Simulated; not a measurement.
# Pb2Co4O8, PBE +U: a self-consistent calculation at fixed positions

Program: an electronic-structure code (development build), plane waves with its own PAW datasets. The cell is a known structure type with other elements put in, at an estimated volume. It was generated, and needn't be a real material.

## Input

Lengths are in Å, energies in eV and positions fractional. Keys for the starting density, mixing and convergence are left out.

```yaml
crystal:
  lattice:
    - [-8.26937727, 0.0, 0.0]
    - [0.0, 0.0, 4.95693338]
    - [0.0, 4.51403563, 2.47846669]
  atoms:
    - { symbol: Pb, position: [0.75, 0.9704, 0.0598] }
    - { symbol: Pb, position: [0.25, 0.0302, 0.9402] }
    - { symbol: Co, position: [0.9459, 0.361, 0.3434], spin: 3.0 }
    - { symbol: Co, position: [0.0541, 0.7044, 0.6566], spin: -3.0 }
    - { symbol: Co, position: [0.5541, 0.361, 0.3434], spin: 3.0 }
    - { symbol: Co, position: [0.4459, 0.7044, 0.6566], spin: -3.0 }
    - { symbol: O, position: [0.9436, 0.9969, 0.3816] }
    - { symbol: O, position: [0.0564, 0.3785, 0.6184] }
    - { symbol: O, position: [0.5564, 0.9969, 0.3816] }
    - { symbol: O, position: [0.4436, 0.3785, 0.6184] }
    - { symbol: O, position: [0.0, 0.6412, 0.0] }
    - { symbol: O, position: [0.5, 0.6412, 0.0] }
    - { symbol: O, position: [0.75, 0.4678, 0.3698] }
    - { symbol: O, position: [0.25, 0.8376, 0.6302] }
kpoints:
  mp_grid: { grid: [2, 4, 4], shift: [0.5, 0.0, 0.0] }
magnetization:
  spin_polarized: true
scf:
  occupations: { method: fermi_dirac, width: 0.0383 }
hamiltonian:
  pseudopotentials: { kind: paw }
  xc: pbe
  hubbard:
    projectors: all-electron-ortho-atomic
    sites: [{ species: Co, l: d, u_eff: 4.12 }]
basis:
  ecutwfc: 420
```

## Result

- Free energy: -48837.8083 eV per cell, -3488.4149 eV per atom (its zero depends on the PAW datasets)
- Energy extrapolated to zero smearing: -48837.8083 eV per cell
- Valence electrons: 144
- k-points at the start of the run: 16 (the crystal's symmetry wasn't imposed)
- Spin: collinear
- Total spin moment of the cell: about 0.0 μB

Electrons near each atom are the smooth valence density's integral over a sphere (radii in Å: Pb 1.40, Co 1.39, O 0.95). The spheres may overlap, only waves up to 11 Å⁻¹ are summed, and the values aren't ionic charges. The spin moments are the program's own, from other spheres that don't overlap.

| Atom | Electrons | Spin moment, μB |
|---|---|---|
| Pb 1 | 11.95 | 0.00 |
| Pb 2 | 11.95 | 0.00 |
| Co 3 | 18.92 | 2.40 |
| Co 4 | 18.92 | -2.40 |
| Co 5 | 18.93 | -2.39 |
| Co 6 | 18.93 | 2.39 |
| O 7 | 5.86 | 0.00 |
| O 8 | 5.86 | 0.01 |
| O 9 | 5.85 | -0.02 |
| O 10 | 5.85 | 0.02 |
| O 11 | 5.85 | 0.00 |
| O 12 | 5.85 | 0.00 |
| O 13 | 5.86 | 0.01 |
| O 14 | 5.86 | -0.01 |

Long-wave Fourier components of the smooth valence density, as its integral over the cell times exp(-iG·r), in electrons:

| h k l | d, Å | Re | Im |
|---|---|---|---|
| 0 0 1 | 4.514 | -25.4 | 0.00 |
| 0 1 0 | 4.345 | -13.0 | 10.0 |
| 0 1 1 | 4.345 | -13.0 | 10.0 |
| 2 0 0 | 4.135 | 40.2 | 0.00 |
| 1 0 1 | 3.962 | 34.5 | 0.00 |
| 1 0 -1 | 3.962 | -34.5 | 0.00 |
| 1 1 0 | 3.846 | 15.3 | -4.85 |
| 1 1 1 | 3.846 | -15.3 | 4.89 |
| 1 -1 0 | 3.846 | -15.3 | -4.89 |
| 1 -1 -1 | 3.846 | 15.3 | 4.85 |
| 2 0 1 | 3.049 | -30.4 | 0.00 |
| 2 0 -1 | 3.049 | -30.4 | 0.00 |
| 2 1 0 | 2.995 | -34.2 | 3.26 |
| 2 1 1 | 2.995 | -34.2 | 3.15 |

This state isn't known to be the ground state.
